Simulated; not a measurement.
# Er8Pr4, PBE +U: a self-consistent calculation at fixed positions

Program: an electronic-structure code (development build), plane waves with its own PAW datasets. The cell is a known structure type with other elements put in, at an estimated volume. It was generated, and needn't be a real material.

## Input

Lengths are in Å, energies in eV and positions fractional. Keys for the starting density, mixing and convergence are left out.

```yaml
crystal:
  lattice:
    - [4.39882821, 8.79765643, 4.39882821]
    - [4.39882821, 0.0, 4.39882821]
    - [-4.39882821, 0.0, 4.39882821]
  atoms:
    - { symbol: Er, position: [0.125, 0.625, 0.5], spin: 3.0 }
    - { symbol: Er, position: [0.625, 0.625, 0.0], spin: 3.0 }
    - { symbol: Er, position: [0.375, 0.625, 0.75], spin: 3.0 }
    - { symbol: Er, position: [0.875, 0.625, 0.25], spin: 3.0 }
    - { symbol: Er, position: [0.375, 0.625, 0.25], spin: 3.0 }
    - { symbol: Er, position: [0.875, 0.625, 0.75], spin: 3.0 }
    - { symbol: Er, position: [0.125, 0.125, 0.5], spin: 3.0 }
    - { symbol: Er, position: [0.625, 0.125, 0.0], spin: 3.0 }
    - { symbol: Pr, position: [0.0, 0.0, 0.0], spin: 2.0 }
    - { symbol: Pr, position: [0.5, 0.0, 0.5], spin: 2.0 }
    - { symbol: Pr, position: [0.25, 0.25, 0.0], spin: 2.0 }
    - { symbol: Pr, position: [0.75, 0.25, 0.5], spin: 2.0 }
kpoints:
  mp_grid: { grid: [2, 4, 3], shift: [0.5, 0.0, 0.0] }
magnetization:
  spin_polarized: true
scf:
  occupations: { method: fermi_dirac }
hamiltonian:
  pseudopotentials: { kind: paw }
  xc: pbe
  hubbard:
    projectors: all-electron-ortho-atomic
    sites:
      - { species: Er, l: f, u: 3.39, j: 0.97 }
      - { species: Pr, l: f, u: 3.88, j: 0.5 }
basis:
  ecutwfc: 420
```

## Result

- Free energy: -124435.8394 eV per cell, -10369.6533 eV per atom (its zero depends on the PAW datasets)
- Energy extrapolated to zero smearing: -124435.3892 eV per cell
- Valence electrons: 228
- k-points at the start of the run: 12 (the crystal's symmetry wasn't imposed)
- Spin: collinear

Electrons near each atom are the smooth valence density's integral over a sphere (radii in Å: Er 1.40, Pr 1.40). The spheres may overlap, only waves up to 11 Å⁻¹ are summed, and the values aren't ionic charges. The spin moments are the program's own, from other spheres that don't overlap.

| Atom | Electrons | Spin moment, μB |
|---|---|---|
| Er 1 | 20.09 | 3.06 |
| Er 2 | 20.09 | 3.06 |
| Er 3 | 20.09 | 3.07 |
| Er 4 | 20.09 | 3.07 |
| Er 5 | 20.09 | 3.06 |
| Er 6 | 20.09 | 3.06 |
| Er 7 | 20.09 | 3.07 |
| Er 8 | 20.09 | 3.07 |
| Pr 9 | 10.44 | 2.46 |
| Pr 10 | 10.44 | 2.46 |
| Pr 11 | 10.44 | 2.46 |
| Pr 12 | 10.44 | 2.46 |

Long-wave Fourier components of the smooth valence density, as its integral over the cell times exp(-iG·r), in electrons:

| h k l | d, Å | Re | Im |
|---|---|---|---|
| 0 1 0 | 5.079 | -33.6 | 33.6 |
| 1 0 1 | 5.079 | -33.6 | 33.6 |
| 1 0 -1 | 5.079 | -33.6 | 33.6 |
| 2 1 0 | 5.079 | -33.6 | -33.6 |
| 1 -1 1 | 3.110 | 23.7 | 0.00 |
| 1 -1 -1 | 3.110 | 23.7 | 0.00 |
| 3 1 1 | 3.110 | 23.7 | 0.00 |
| 3 1 -1 | 3.110 | 23.7 | 0.00 |
| 0 0 2 | 3.110 | 23.7 | 0.00 |
| 2 2 0 | 3.110 | 23.7 | 0.00 |
| 2 -1 0 | 2.653 | 46.2 | -46.2 |
| 3 0 1 | 2.653 | 46.3 | 46.3 |
| 3 0 -1 | 2.653 | 46.2 | 46.2 |
| 4 1 0 | 2.653 | 46.2 | -46.2 |

This state isn't known to be the ground state. An open f shell has many self-consistent states, and a run often ends in a higher one.
